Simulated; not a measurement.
# I4Te4Cu4, PBE +U: a self-consistent calculation at fixed positions

Program: an electronic-structure code (development build), plane waves with its own PAW datasets. The cell is a crystal's, with a point defect. It was generated, and needn't be a real material.

## Input

Lengths are in Å, energies in eV and positions fractional. Keys for the starting density, mixing and convergence are left out.

```yaml
crystal:
  lattice:
    - [7.691089, -0.031481, 0.054867]
    - [-0.030137, 7.575896, -0.06847]
    - [-3.587648, -0.05143, 7.110778]
  atoms:
    - { symbol: I, position: [0.345225, 0.374467, 0.606045] }
    - { symbol: I, position: [0.623958, 0.899888, 0.87063] }
    - { symbol: Te, position: [0.652185, 0.594489, 0.379878] }
    - { symbol: I, position: [0.338779, 0.132537, 0.094515] }
    - { symbol: Cu, position: [0.812632, 0.368172, 0.059181], spin: 1.0 }
    - { symbol: Cu, position: [0.156162, 0.840844, 0.427884], spin: -1.0 }
    - { symbol: Cu, position: [0.154975, 0.640515, 0.887878], spin: 1.0 }
    - { symbol: Cu, position: [0.829122, 0.128546, 0.577563], spin: -1.0 }
    - { symbol: Te, position: [0.002517, 0.184237, 0.357178] }
    - { symbol: I, position: [0.966463, 0.666245, 0.136711] }
    - { symbol: Te, position: [0.947682, 0.826999, 0.581074] }
    - { symbol: Te, position: [0.055571, 0.284381, 0.932183] }
kpoints:
  mp_grid: { grid: [3, 3, 3], shift: [0.5, 0.5, 0.0] }
magnetization:
  spin_polarized: true
scf:
  occupations: { method: fermi_dirac, width: 0.0134 }
hamiltonian:
  pseudopotentials: { kind: paw }
  xc: pbe
  hubbard:
    projectors: all-electron-ortho-atomic
    sites: [{ species: Cu, l: d, u_eff: 2.2 }]
basis:
  ecutwfc: 420
```

## Result

- Free energy: -84465.1127 eV per cell, -7038.7594 eV per atom (its zero depends on the PAW datasets)
- Energy extrapolated to zero smearing: -84465.1104 eV per cell
- Valence electrons: 208
- k-points at the start of the run: 14
- Spin: collinear, with every site's spin moment under 0.01 μB

Electrons near each atom are the smooth valence density's integral over a sphere (radii in Å: I 1.40, Te 1.40, Cu 1.40). The spheres may overlap, only waves up to 11 Å⁻¹ are summed, and the values aren't ionic charges.

| Atom | Electrons |
|---|---|
| I 1 | 15.02 |
| I 2 | 15.02 |
| Te 3 | 13.98 |
| I 4 | 15.30 |
| Cu 5 | 18.39 |
| Cu 6 | 18.42 |
| Cu 7 | 18.08 |
| Cu 8 | 18.30 |
| Te 9 | 14.02 |
| I 10 | 15.15 |
| Te 11 | 14.19 |
| Te 12 | 14.36 |

Long-wave Fourier components of the smooth valence density, as its integral over the cell times exp(-iG·r), in electrons:

| h k l | d, Å | Re | Im |
|---|---|---|---|
| 0 1 0 | 7.575 | 0.23 | -3.45 |
| 0 0 1 | 7.135 | 0.68 | -1.87 |
| 1 0 0 | 6.891 | 55.5 | 2.22 |
| 1 0 -1 | 6.647 | -6.99 | 5.14 |
| 0 1 -1 | 5.242 | -20.1 | -16.5 |
| 0 1 1 | 5.147 | -24.5 | -4.25 |
| 1 -1 0 | 5.137 | -5.73 | -2.71 |
| 1 1 0 | 5.059 | 6.58 | 6.16 |
| 1 1 -1 | 5.001 | -13.9 | -12.6 |
| 1 -1 -1 | 4.991 | -6.37 | 2.69 |
| 1 0 1 | 4.125 | 1.52 | -11.1 |
| 1 0 -2 | 3.969 | 3.59 | 0.41 |
| 2 0 -1 | 3.842 | -4.32 | -1.59 |
| 0 2 0 | 3.787 | -34.9 | -4.84 |

This state isn't known to be the ground state.
